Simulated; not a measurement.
# Ni3Sn, a composed functional: a self-consistent calculation at fixed positions

Program: an electronic-structure code (development build), plane waves with its own PAW datasets. The cell is a slab in vacuum. It was generated, and needn't be a real material.

## Input

Lengths are in Å, energies in eV and positions fractional. Keys for the starting density, mixing and convergence are left out.

```yaml
crystal:
  lattice:
    - [4.254115, 0.0, 0.0]
    - [2.134139, -3.698509, 0.0]
    - [0.0, 0.0, 19.53840206]
  atoms:
    - { symbol: Ni, position: [0.569034, 0.50591, 0.4350407] }
    - { symbol: Sn, position: [0.154632, 0.268532, 0.51181791] }
    - { symbol: Ni, position: [0.512531, 0.529297, 0.56495931] }
    - { symbol: Ni, position: [0.921831, 0.795907, 0.47309134] }
kpoints:
  mp_grid: { grid: [5, 5, 1], shift: [0.5, 0.0, 0.0] }
magnetization:
  spin_polarized: false
scf:
  occupations: { method: fermi_dirac }
  lower_state_search: "off"
hamiltonian:
  pseudopotentials: { kind: paw }
  xc:
    exchange: { pbe: { weight: 1.0, kappa: 1.152, mu: 0.2358 } }
    correlation: pbe
efield:
  axis: 3
  dipole_correction: true
  amplitude: -0.257
basis:
  ecutwfc: 420
```

## Result

- Free energy: -23588.4394 eV per cell, -5897.1099 eV per atom (its zero depends on the PAW datasets)
- Energy extrapolated to zero smearing: -23588.3404 eV per cell
- Valence electrons: 68
- k-points at the start of the run: 13
- Spin: not polarised

Electrons near each atom are the smooth valence density's integral over a sphere (radii in Å: Ni 1.38, Sn 1.40). The spheres may overlap, only waves up to 11 Å⁻¹ are summed, and the values aren't ionic charges.

| Atom | Electrons |
|---|---|
| Ni 1 | 17.35 |
| Sn 2 | 12.62 |
| Ni 3 | 17.33 |
| Ni 4 | 17.85 |

Long-wave Fourier components of the smooth valence density, as its integral over the cell times exp(-iG·r), in electrons:

| h k l | d, Å | Re | Im |
|---|---|---|---|
| 0 0 1 | 19.538 | -64.1 | -1.96 |
| 0 0 2 | 9.769 | 53.4 | 3.82 |
| 0 0 3 | 6.513 | -38.1 | -5.45 |
| 0 0 4 | 4.885 | 21.3 | 6.77 |
| 0 0 5 | 3.908 | -5.72 | -7.70 |
| 0 1 0 | 3.699 | -26.3 | 8.06 |
| 1 1 0 | 3.691 | 16.0 | -0.38 |
| 1 0 0 | 3.685 | -9.61 | 6.50 |
| 0 1 1 | 3.634 | 26.0 | -8.30 |
| 0 1 -1 | 3.634 | 21.6 | -6.94 |
| 1 1 1 | 3.627 | -12.2 | 0.03 |
| 1 1 -1 | 3.627 | -15.4 | -0.63 |
| 1 0 1 | 3.621 | 11.2 | -8.15 |
| 1 0 -1 | 3.621 | 3.81 | -3.52 |

This state isn't known to be the ground state.
